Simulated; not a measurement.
# Li2, r2SCAN: a self-consistent calculation at fixed positions

Program: an electronic-structure code (development build), plane waves with its own PAW datasets. The cell matches entry 9011003 of the Crystallography Open Database, at 1.029 times its volume per atom.

## Input

Lengths are in Å, energies in eV and positions fractional. Keys for the starting density, mixing and convergence are left out.

```yaml
crystal:
  lattice:
    - [3.14083843, 0.0, 0.0]
    - [-1.57041921, 2.72005088, 0.0]
    - [0.0, 0.0, 5.14184832]
  atoms:
    - { symbol: Li, position: [0.33333, 0.66667, 0.25] }
    - { symbol: Li, position: [0.66666, 0.33333, 0.75] }
kpoints:
  mp_grid: { grid: [7, 7, 4], shift: [0.0, 0.0, 0.5] }
magnetization:
  spin_polarized: false
scf:
  occupations: { method: fermi_dirac }
  lower_state_search: "off"
hamiltonian:
  pseudopotentials: { kind: paw }
  xc: r2scan
basis:
  ecutwfc: 500
```

## Result

- Free energy: -410.3018 eV per cell, -205.1509 eV per atom (its zero depends on the PAW datasets)
- Energy extrapolated to zero smearing: -410.2916 eV per cell
- Valence electrons: 6
- k-points at the start of the run: 16
- Spin: not polarised

Electrons near each atom are the smooth valence density's integral over a sphere (radii in Å: Li 1.40). The spheres may overlap, only waves up to 11 Å⁻¹ are summed, and the values aren't ionic charges.

| Atom | Electrons |
|---|---|
| Li 1 | 2.46 |
| Li 2 | 2.46 |

Long-wave Fourier components of the smooth valence density, as its integral over the cell times exp(-iG·r), in electrons:

| h k l | d, Å | Re | Im |
|---|---|---|---|
| 1 0 0 | 2.720 | -1.69 | 0.00 |
| 1 -1 0 | 2.720 | -1.69 | 0.00 |
| 0 1 0 | 2.720 | -1.69 | 0.00 |
| 0 0 2 | 2.571 | -3.30 | 0.00 |
| 1 0 1 | 2.404 | -2.81 | 0.00 |
| 1 0 -1 | 2.404 | 2.81 | 0.00 |
| 1 -1 1 | 2.404 | 2.81 | 0.00 |
| 1 -1 -1 | 2.404 | -2.81 | 0.00 |
| 0 1 1 | 2.404 | 2.81 | 0.00 |
| 0 1 -1 | 2.404 | -2.81 | 0.00 |
| 1 0 2 | 1.868 | 1.45 | 0.00 |
| 1 0 -2 | 1.868 | 1.45 | 0.00 |
| 1 -1 2 | 1.868 | 1.45 | 0.00 |
| 1 -1 -2 | 1.868 | 1.45 | 0.00 |

This state isn't known to be the ground state.
